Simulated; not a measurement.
# ZnCo3N, r2SCAN with spin-orbit coupling: a self-consistent calculation at fixed positions

Program: an electronic-structure code (development build), plane waves with its own PAW datasets. The cell is a known structure type with other elements put in, at an estimated volume. It was generated, and needn't be a real material.

## Input

Lengths are in Å, energies in eV and positions fractional. Keys for the starting density, mixing and convergence are left out.

```yaml
crystal:
  lattice:
    - [3.658543, 0.0, 0.0]
    - [0.0, 3.658543, 0.0]
    - [0.0, 0.0, 3.658543]
  atoms:
    - { symbol: Zn, position: [0.0, 0.0, 0.0] }
    - { symbol: Co, position: [0.0, 0.5, 0.5], spin: 3, spin_axis: [0.0, 0.0, 1.0] }
    - { symbol: Co, position: [0.5, 0.0, 0.5], spin: 3, spin_axis: [0.0, 0.0, 1.0] }
    - { symbol: Co, position: [0.5, 0.5, 0.0], spin: 3, spin_axis: [0.0, 0.0, 1.0] }
    - { symbol: "N", position: [0.5, 0.5, 0.5] }
kpoints:
  mp_grid: { grid: [5, 5, 5], shift: [0.0, 0.0, 0.0] }
magnetization:
  noncollinear: true
  spin_orbit: true
scf:
  occupations: { method: fermi_dirac }
hamiltonian:
  pseudopotentials: { kind: paw_fr }
  xc: r2scan
basis:
  ecutwfc: 500
```

## Result

- Free energy: -19098.9430 eV per cell, -3819.7886 eV per atom (its zero depends on the PAW datasets)
- Energy extrapolated to zero smearing: -19098.9024 eV per cell
- Valence electrons: 68
- k-points at the start of the run: 18
- Spin: spinor wavefunctions
- Total spin moment of the cell: about (0.0, 0.0, 3.3) μB

Electrons near each atom are the smooth valence density's integral over a sphere (radii in Å: Zn 1.40, Co 1.39, N 1.02). The spheres may overlap, only waves up to 11 Å⁻¹ are summed, and the values aren't ionic charges. The spin moments are the program's own, under a smooth weight round each atom that overlaps its neighbours', so an atom can show some of a neighbour's spin and they needn't add up to the total.

| Atom | Electrons | Spin moment (x, y, z), μB |
|---|---|---|
| Zn 1 | 11.70 | 0.00, 0.00, -0.06 |
| Co 2 | 17.71 | 0.00, 0.00, 1.12 |
| Co 3 | 17.71 | 0.00, 0.00, 1.12 |
| Co 4 | 17.71 | 0.00, 0.00, 1.12 |
| N 5 | 5.46 | 0.00, 0.00, 0.51 |

Long-wave Fourier components of the smooth valence density, as its integral over the cell times exp(-iG·r), in electrons:

| h k l | d, Å | Re | Im |
|---|---|---|---|
| 0 0 1 | 3.659 | -8.16 | 0.00 |
| 0 1 0 | 3.659 | -8.16 | 0.00 |
| 1 0 0 | 3.659 | -8.16 | 0.00 |
| 0 1 1 | 2.587 | -1.01 | 0.00 |
| 0 1 -1 | 2.587 | -1.01 | 0.00 |
| 1 0 1 | 2.587 | -1.01 | 0.00 |
| 1 0 -1 | 2.587 | -1.01 | 0.00 |
| 1 1 0 | 2.587 | -1.01 | 0.00 |
| 1 -1 0 | 2.587 | -1.01 | 0.00 |
| 1 1 1 | 2.112 | 34.4 | 0.00 |
| 1 1 -1 | 2.112 | 34.4 | 0.00 |
| 1 -1 1 | 2.112 | 34.4 | 0.00 |
| 1 -1 -1 | 2.112 | 34.4 | 0.00 |
| 0 0 2 | 1.829 | 34.2 | 0.00 |

This state isn't known to be the ground state.
